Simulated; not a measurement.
# ReAs6Rb2, revPBE: a self-consistent calculation at fixed positions

Program: an electronic-structure code (development build), plane waves with its own PAW datasets. The cell is a known structure type with other elements put in, at an estimated volume. It was generated, and needn't be a real material.

## Input

Lengths are in Å, energies in eV and positions fractional. Keys for the starting density, mixing and convergence are left out.

```yaml
crystal:
  lattice:
    - [3.29954622, 5.71497887, 0.0]
    - [-3.29954622, 5.71497887, 0.0]
    - [0.0, 0.0, 5.14217869]
  atoms:
    - { symbol: Re, position: [0.0, 0.0, 0.0] }
    - { symbol: As, position: [0.3254, 0.8373, 0.2299] }
    - { symbol: As, position: [0.8373, 0.3254, 0.2299] }
    - { symbol: As, position: [0.8373, 0.8373, 0.2299] }
    - { symbol: As, position: [0.1627, 0.1627, 0.7701] }
    - { symbol: As, position: [0.1627, 0.6746, 0.7701] }
    - { symbol: As, position: [0.6746, 0.1627, 0.7701] }
    - { symbol: Rb, position: [0.3333, 0.3334, 0.2955] }
    - { symbol: Rb, position: [0.6667, 0.6666, 0.7045] }
kpoints:
  mp_grid: { grid: [3, 3, 4], shift: [0.0, 0.0, 0.0] }
magnetization:
  spin_polarized: false
scf:
  occupations: { method: fermi_dirac, width: 0.039 }
  lower_state_search: "off"
hamiltonian:
  pseudopotentials: { kind: paw }
  xc: revpbe
basis:
  ecutwfc: 420
```

## Result

- Free energy: -46576.4113 eV per cell, -5175.1568 eV per atom (its zero depends on the PAW datasets)
- Energy extrapolated to zero smearing: -46576.4034 eV per cell
- Valence electrons: 123
- k-points at the start of the run: 14
- Spin: not polarised

Electrons near each atom are the smooth valence density's integral over a sphere (radii in Å: Re 1.40, As 1.40, Rb 1.40). The spheres may overlap, only waves up to 11 Å⁻¹ are summed, and the values aren't ionic charges.

| Atom | Electrons |
|---|---|
| Re 1 | 15.18 |
| As 2 | 14.22 |
| As 3 | 14.21 |
| As 4 | 14.22 |
| As 5 | 14.22 |
| As 6 | 14.21 |
| As 7 | 14.22 |
| Rb 8 | 7.58 |
| Rb 9 | 7.58 |

Long-wave Fourier components of the smooth valence density, as its integral over the cell times exp(-iG·r), in electrons:

| h k l | d, Å | Re | Im |
|---|---|---|---|
| 0 1 0 | 5.715 | 21.0 | 0.00 |
| 1 0 0 | 5.715 | 21.0 | 0.00 |
| 1 1 0 | 5.715 | 21.0 | 0.00 |
| 0 0 1 | 5.142 | 17.9 | 0.00 |
| 0 1 1 | 3.823 | 23.2 | 0.00 |
| 0 1 -1 | 3.823 | 3.74 | 0.00 |
| 1 0 1 | 3.823 | 23.2 | 0.00 |
| 1 0 -1 | 3.823 | 3.74 | 0.00 |
| 1 1 1 | 3.823 | 3.74 | 0.00 |
| 1 1 -1 | 3.823 | 23.2 | 0.00 |
| 1 -1 0 | 3.300 | -2.61 | 0.00 |
| 1 2 0 | 3.300 | -2.61 | 0.00 |
| 2 1 0 | 3.300 | -2.61 | 0.00 |
| 0 2 0 | 2.857 | -24.9 | 0.00 |

This state isn't known to be the ground state.
